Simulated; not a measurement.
# Ge4Nd4In2, PBE: a self-consistent calculation at fixed positions

Program: an electronic-structure code (development build), plane waves with its own PAW datasets. The cell is strained, with displaced atoms. It was generated, and needn't be a real material.

## Input

Lengths are in Å, energies in eV and positions fractional. Keys for the starting density, mixing and convergence are left out.

```yaml
crystal:
  lattice:
    - [7.722754, 0.040904, 0.005302]
    - [0.040904, 7.583411, 0.034189]
    - [0.003059, 0.019726, 4.43024]
  atoms:
    - { symbol: Ge, position: [0.378496, 0.884102, 0.994278] }
    - { symbol: Ge, position: [0.115869, 0.378915, 0.000352] }
    - { symbol: Ge, position: [0.62669, 0.114561, 0.992507] }
    - { symbol: Ge, position: [0.883101, 0.628083, 0.011951] }
    - { symbol: Nd, position: [0.18143, 0.677982, 0.496133] }
    - { symbol: Nd, position: [0.326311, 0.175881, 0.502708] }
    - { symbol: Nd, position: [0.817223, 0.321878, 0.502706] }
    - { symbol: Nd, position: [0.686638, 0.827529, 0.506438] }
    - { symbol: In, position: [0.009503, 0.994414, 0.00312] }
    - { symbol: In, position: [0.499395, 0.496333, 0.009496] }
kpoints:
  mp_grid: { grid: [3, 3, 4], shift: [0.0, 0.5, 0.5] }
magnetization:
  spin_polarized: false
scf:
  occupations: { method: fermi_dirac }
  lower_state_search: "off"
hamiltonian:
  pseudopotentials: { kind: paw }
  xc: pbe
basis:
  ecutwfc: 420
```

## Result

- Free energy: -57700.1053 eV per cell, -5770.0105 eV per atom (its zero depends on the PAW datasets)
- Energy extrapolated to zero smearing: -57698.8396 eV per cell
- Valence electrons: 138
- k-points at the start of the run: 18
- Spin: not polarised

Electrons near each atom are the smooth valence density's integral over a sphere (radii in Å: Ge 1.40, Nd 1.40, In 1.40). The spheres may overlap, only waves up to 11 Å⁻¹ are summed, and the values aren't ionic charges.

| Atom | Electrons |
|---|---|
| Ge 1 | 12.96 |
| Ge 2 | 12.94 |
| Ge 3 | 12.97 |
| Ge 4 | 12.96 |
| Nd 5 | 11.51 |
| Nd 6 | 11.53 |
| Nd 7 | 11.50 |
| Nd 8 | 11.52 |
| In 9 | 11.44 |
| In 10 | 11.43 |

Long-wave Fourier components of the smooth valence density, as its integral over the cell times exp(-iG·r), in electrons:

| h k l | d, Å | Re | Im |
|---|---|---|---|
| 1 0 0 | 7.722 | 0.59 | 0.08 |
| 0 1 0 | 7.583 | 1.58 | 0.51 |
| 1 1 0 | 5.440 | -12.5 | 1.68 |
| 1 -1 0 | 5.382 | -12.9 | -1.23 |
| 0 0 1 | 4.430 | 28.0 | -0.24 |
| 2 0 0 | 3.861 | -1.21 | -0.23 |
| 1 0 1 | 3.845 | 0.81 | -1.75 |
| 1 0 -1 | 3.841 | 0.98 | 0.54 |
| 0 1 1 | 3.840 | 1.32 | 2.49 |
| 0 1 -1 | 3.810 | -0.27 | -1.30 |
| 0 2 0 | 3.791 | 0.78 | 1.27 |
| 2 1 0 | 3.456 | -9.37 | -0.76 |
| 1 1 1 | 3.447 | 0.35 | -0.81 |
| 1 -1 -1 | 3.429 | 1.74 | 1.00 |

This state isn't known to be the ground state.
